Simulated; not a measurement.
# As2Ag6Se6, a composed functional: a self-consistent calculation at fixed positions

Program: an electronic-structure code (development build), plane waves with its own PAW datasets. The cell is strained, with displaced atoms. It was generated, and needn't be a real material.

## Input

Lengths are in Å, energies in eV and positions fractional. Keys for the starting density, mixing and convergence are left out.

```yaml
crystal:
  lattice:
    - [5.756443, 3.339504, 2.988707]
    - [-5.736884, 3.333287, 2.957805]
    - [0.004396, -6.690708, 2.993272]
  atoms:
    - { symbol: As, position: [0.995785, 0.996338, 0.015224] }
    - { symbol: As, position: [0.488795, 0.480093, 0.513755] }
    - { symbol: Ag, position: [0.478455, 0.241194, 0.892231] }
    - { symbol: Ag, position: [0.921968, 0.462403, 0.284139] }
    - { symbol: Ag, position: [0.278444, 0.898421, 0.473901] }
    - { symbol: Ag, position: [0.44019, 0.782587, 0.982953] }
    - { symbol: Ag, position: [0.781705, 0.970735, 0.431158] }
    - { symbol: Ag, position: [0.995388, 0.464515, 0.817782] }
    - { symbol: Se, position: [0.579805, 0.232661, 0.262343] }
    - { symbol: Se, position: [0.278845, 0.571498, 0.247504] }
    - { symbol: Se, position: [0.237402, 0.266782, 0.577851] }
    - { symbol: Se, position: [0.786829, 0.758469, 0.096155] }
    - { symbol: Se, position: [0.743969, 0.103853, 0.795622] }
    - { symbol: Se, position: [0.070229, 0.790714, 0.749694] }
kpoints:
  mp_grid: { grid: [3, 3, 3], shift: [0.5, 0.5, 0.5] }
magnetization:
  spin_polarized: false
scf:
  occupations: { method: methfessel_paxton, width: 0.1924 }
  lower_state_search: "off"
hamiltonian:
  pseudopotentials: { kind: paw }
  xc: { exchange: { slater: 0.32, rpw86: 0.68 }, correlation: pbe }
basis:
  ecutwfc: 420
```

## Result

- Free energy: -87767.6807 eV per cell, -6269.1200 eV per atom (its zero depends on the PAW datasets)
- Energy extrapolated to zero smearing: -87767.6807 eV per cell
- Valence electrons: 240
- k-points at the start of the run: 14
- Spin: not polarised

Electrons near each atom are the smooth valence density's integral over a sphere (radii in Å: As 1.40, Ag 1.40, Se 1.40). The spheres may overlap, only waves up to 11 Å⁻¹ are summed, and the values aren't ionic charges.

| Atom | Electrons |
|---|---|
| As 1 | 13.99 |
| As 2 | 13.91 |
| Ag 3 | 18.02 |
| Ag 4 | 17.96 |
| Ag 5 | 17.96 |
| Ag 6 | 17.94 |
| Ag 7 | 17.94 |
| Ag 8 | 17.95 |
| Se 9 | 14.95 |
| Se 10 | 14.99 |
| Se 11 | 15.04 |
| Se 12 | 15.12 |
| Se 13 | 14.97 |
| Se 14 | 15.01 |

Long-wave Fourier components of the smooth valence density, as its integral over the cell times exp(-iG·r), in electrons:

| h k l | d, Å | Re | Im |
|---|---|---|---|
| 0 0 1 | 6.686 | 3.68 | -0.68 |
| 1 0 0 | 6.667 | 1.41 | -0.01 |
| 0 1 0 | 6.633 | 4.75 | 1.00 |
| 1 0 -1 | 5.781 | -9.73 | 8.96 |
| 0 1 -1 | 5.776 | -9.31 | -0.31 |
| 1 -1 0 | 5.747 | -16.0 | -1.13 |
| 1 1 -1 | 4.365 | -1.03 | 1.46 |
| 1 -1 1 | 4.365 | 1.55 | 0.14 |
| 1 -1 -1 | 4.351 | -16.0 | 1.63 |
| 1 0 1 | 4.089 | 15.3 | 28.5 |
| 1 1 0 | 4.077 | 6.82 | 36.6 |
| 0 1 1 | 4.075 | 14.2 | 26.6 |
| 0 1 -2 | 3.493 | 24.9 | 17.0 |
| 1 0 -2 | 3.490 | -20.1 | -12.8 |

This state isn't known to be the ground state.
